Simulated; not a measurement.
# SnH5K2B6, a composed functional: a self-consistent calculation at fixed positions

Program: an electronic-structure code (development build), plane waves with its own PAW datasets. The cell is a crystal's, with a point defect. It was generated, and needn't be a real material.

## Input

Lengths are in Å, energies in eV and positions fractional. Keys for the starting density, mixing and convergence are left out.

```yaml
crystal:
  lattice:
    - [3.207132, 1.980355, 4.321114]
    - [-3.249492, 1.80571, 4.430761]
    - [-0.172426, -3.757185, 4.363165]
  atoms:
    - { symbol: Sn, position: [0.996751, 0.998397, 0.997687] }
    - { symbol: H, position: [0.244882, 0.354953, 0.795792] }
    - { symbol: H, position: [0.362685, 0.79897, 0.234309] }
    - { symbol: H, position: [0.759271, 0.643064, 0.205726] }
    - { symbol: H, position: [0.201765, 0.75872, 0.641571] }
    - { symbol: H, position: [0.642022, 0.208331, 0.763618] }
    - { symbol: K, position: [0.291972, 0.290936, 0.285726] }
    - { symbol: K, position: [0.709368, 0.707986, 0.714986] }
    - { symbol: B, position: [0.294917, 0.180183, 0.799058] }
    - { symbol: B, position: [0.796756, 0.296591, 0.180984] }
    - { symbol: B, position: [0.177826, 0.797934, 0.2987] }
    - { symbol: B, position: [0.701466, 0.825976, 0.203238] }
    - { symbol: B, position: [0.199686, 0.697115, 0.829971] }
    - { symbol: B, position: [0.818995, 0.210937, 0.703366] }
kpoints:
  mp_grid: { grid: [4, 4, 4], shift: [0.0, 0.0, 0.5] }
magnetization:
  spin_polarized: false
scf:
  occupations: { method: fermi_dirac, width: 0.0321 }
  lower_state_search: "off"
hamiltonian:
  pseudopotentials: { kind: paw }
  xc: { exchange: pbe, correlation: none }
basis:
  ecutwfc: 420
```

## Result

- Free energy: -9942.5249 eV per cell, -710.1804 eV per atom (its zero depends on the PAW datasets)
- Energy extrapolated to zero smearing: -9942.5191 eV per cell
- Valence electrons: 55
- k-points at the start of the run: 32
- Spin: not polarised

Electrons near each atom are the smooth valence density's integral over a sphere (radii in Å: Sn 1.40, H 0.66, K 1.40, B 1.15). The spheres may overlap, only waves up to 11 Å⁻¹ are summed, and the values aren't ionic charges.

| Atom | Electrons |
|---|---|
| Sn 1 | 13.37 |
| H 2 | 1.04 |
| H 3 | 0.98 |
| H 4 | 1.00 |
| H 5 | 0.98 |
| H 6 | 1.02 |
| K 7 | 7.98 |
| K 8 | 7.97 |
| B 9 | 3.06 |
| B 10 | 2.36 |
| B 11 | 3.05 |
| B 12 | 3.06 |
| B 13 | 3.03 |
| B 14 | 3.13 |

Long-wave Fourier components of the smooth valence density, as its integral over the cell times exp(-iG·r), in electrons:

| h k l | d, Å | Re | Im |
|---|---|---|---|
| 1 0 0 | 5.202 | 8.88 | -0.55 |
| 0 0 1 | 5.173 | 10.3 | 0.76 |
| 0 1 0 | 5.107 | 8.91 | 0.80 |
| 0 1 1 | 4.374 | 4.29 | -0.31 |
| 1 1 1 | 4.370 | 14.6 | 1.10 |
| 1 1 0 | 4.289 | 2.81 | 0.63 |
| 1 0 1 | 4.138 | 2.79 | 0.91 |
| 1 0 -1 | 3.329 | 15.6 | 0.06 |
| 1 -1 0 | 3.224 | 15.3 | -0.25 |
| 0 1 -1 | 3.176 | 13.8 | -0.17 |
| 1 2 1 | 2.851 | 10.9 | -0.16 |
| 1 1 2 | 2.827 | 10.6 | -0.06 |
| 1 -1 -1 | 2.816 | 6.28 | 0.70 |
| 2 1 1 | 2.813 | 9.71 | 1.18 |

This state isn't known to be the ground state.
